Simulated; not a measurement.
# Ca2Ti2O6, r2SCAN: a self-consistent calculation at fixed positions

Program: an electronic-structure code (development build), plane waves with its own PAW datasets. The cell matches entry 1567490 of the Crystallography Open Database, at 1.014 times its volume per atom.

## Input

Lengths are in Å, energies in eV and positions fractional. Keys for the starting density, mixing and convergence are left out.

```yaml
crystal:
  lattice:
    - [3.91416104, 3.91416104, 0.0]
    - [3.91416104, -3.91416104, 0.0]
    - [0.0, 0.0, 3.91416104]
  atoms:
    - { symbol: Ca, position: [0.0, 0.0, 0.0] }
    - { symbol: Ca, position: [0.5, 0.5, 0.0] }
    - { symbol: Ti, position: [0.0, 0.5, 0.5] }
    - { symbol: Ti, position: [0.5, 0.0, 0.5] }
    - { symbol: O, position: [0.25, 0.75, 0.5] }
    - { symbol: O, position: [0.75, 0.25, 0.5] }
    - { symbol: O, position: [0.25, 0.25, 0.5] }
    - { symbol: O, position: [0.75, 0.75, 0.5] }
    - { symbol: O, position: [0.0, 0.5, 0.0] }
    - { symbol: O, position: [0.5, 0.0, 0.0] }
kpoints:
  mp_grid: { grid: [3, 3, 5], shift: [0.0, 0.0, 0.5] }
magnetization:
  spin_polarized: false
scf:
  occupations: { method: fermi_dirac }
hamiltonian:
  pseudopotentials: { kind: paw }
  xc: r2scan
basis:
  ecutwfc: 500
```

## Result

- Free energy: -12081.6696 eV per cell, -1208.1670 eV per atom (its zero depends on the PAW datasets)
- Energy extrapolated to zero smearing: -12081.6696 eV per cell
- Valence electrons: 80
- k-points at the start of the run: 9
- Spin: not polarised

Electrons near each atom are the smooth valence density's integral over a sphere (radii in Å: Ca 1.40, Ti 1.40, O 0.95). The spheres may overlap, only waves up to 11 Å⁻¹ are summed, and the values aren't ionic charges.

| Atom | Electrons |
|---|---|
| Ca 1 | 8.29 |
| Ca 2 | 8.29 |
| Ti 3 | 11.95 |
| Ti 4 | 11.95 |
| O 5 | 5.75 |
| O 6 | 5.75 |
| O 7 | 5.75 |
| O 8 | 5.75 |
| O 9 | 5.75 |
| O 10 | 5.75 |

Long-wave Fourier components of the smooth valence density, as its integral over the cell times exp(-iG·r), in electrons:

| h k l | d, Å | Re | Im |
|---|---|---|---|
| 0 0 1 | 3.914 | -13.9 | 0.00 |
| 1 1 0 | 3.914 | -13.9 | 0.00 |
| 1 -1 0 | 3.914 | -13.9 | 0.00 |
| 0 2 0 | 2.768 | 15.1 | 0.00 |
| 1 1 1 | 2.768 | 15.1 | 0.00 |
| 1 1 -1 | 2.768 | 15.1 | 0.00 |
| 1 -1 1 | 2.768 | 15.1 | 0.00 |
| 1 -1 -1 | 2.768 | 15.1 | 0.00 |
| 2 0 0 | 2.768 | 15.1 | 0.00 |
| 0 2 1 | 2.260 | 18.8 | 0.00 |
| 0 2 -1 | 2.260 | 18.8 | 0.00 |
| 2 0 1 | 2.260 | 18.8 | 0.00 |
| 2 0 -1 | 2.260 | 18.8 | 0.00 |
| 0 0 2 | 1.957 | 33.9 | 0.00 |

This state isn't known to be the ground state.
